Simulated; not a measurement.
# Cr2Se2, PBE: a self-consistent calculation at fixed positions

Program: an electronic-structure code (development build), plane waves with its own PAW datasets. The cell is a known structure type with other elements put in, at an estimated volume. It was generated, and needn't be a real material.

## Input

Lengths are in Å, energies in eV and positions fractional. Keys for the starting density, mixing and convergence are left out.

```yaml
crystal:
  lattice:
    - [1.968333, 3.409252, 0.0]
    - [-1.968333, 3.409252, 0.0]
    - [0.0, 0.0, 6.424682]
  atoms:
    - { symbol: Cr, position: [0.66667, 0.66666, 0.0], spin: 2.52, spin_axis: [0.0, 0.0, 1.0] }
    - { symbol: Cr, position: [0.33334, 0.33333, 0.5], spin: 2.52, spin_axis: [0.50315, 0.0, -0.8642] }
    - { symbol: Se, position: [0.66667, 0.66666, 0.375] }
    - { symbol: Se, position: [0.33334, 0.33333, 0.875] }
kpoints:
  mp_grid: { grid: [5, 5, 3], shift: [0.0, 0.0, 0.5] }
magnetization:
  noncollinear: true
  spin_orbit: false
scf:
  occupations: { method: fermi_dirac }
hamiltonian:
  pseudopotentials: { kind: paw }
  xc: pbe
basis:
  ecutwfc: 420
```

## Result

The moments were held by a constraint that the input above leaves out: spin_locking {"lock_directions": true}.

- Free energy: -17693.9572 eV per cell, -4423.4893 eV per atom (its zero depends on the PAW datasets)
- Energy extrapolated to zero smearing: -17693.8993 eV per cell
- Valence electrons: 60
- k-points at the start of the run: 10
- Spin: spinor wavefunctions
- Total spin moment of the cell: about (1.8, 0.0, 0.5) μB

Electrons near each atom are the smooth valence density's integral over a sphere (radii in Å: Cr 1.40, Se 1.40). The spheres may overlap, only waves up to 11 Å⁻¹ are summed, and the values aren't ionic charges. The spin moments are the program's own, under a smooth weight round each atom that overlaps its neighbours', so an atom can show some of a neighbour's spin and they needn't add up to the total.

| Atom | Electrons | Spin moment (x, y, z), μB |
|---|---|---|
| Cr 1 | 13.34 | 0.01, 0.00, 2.99 |
| Cr 2 | 13.34 | 1.51, 0.00, -2.58 |
| Se 3 | 15.32 | 0.01, 0.00, -0.01 |
| Se 4 | 15.32 | 0.01, 0.00, 0.02 |

Long-wave Fourier components of the smooth valence density, as the integral over the cell of the density times exp(-iG·r), in electrons:

| h k l | d, Å | Re | Im |
|---|---|---|---|
| 0 1 0 | 3.409 | -21.9 | 0.00 |
| 1 0 0 | 3.409 | -21.9 | 0.00 |
| 1 1 0 | 3.409 | -21.9 | 0.00 |
| 0 0 2 | 3.212 | 19.5 | 22.8 |
| 0 1 1 | 3.011 | 13.4 | 2.89 |
| 0 1 -1 | 3.011 | -13.4 | 2.89 |
| 1 0 1 | 3.011 | 13.4 | 2.89 |
| 1 0 -1 | 3.011 | -13.4 | 2.89 |
| 1 1 1 | 3.011 | -13.4 | -2.89 |
| 1 1 -1 | 3.011 | 13.4 | -2.89 |
| 0 1 2 | 2.338 | -7.80 | -8.99 |
| 0 1 -2 | 2.338 | -7.80 | 8.99 |
| 1 0 2 | 2.338 | -7.80 | -8.99 |
| 1 0 -2 | 2.338 | -7.80 | 8.99 |
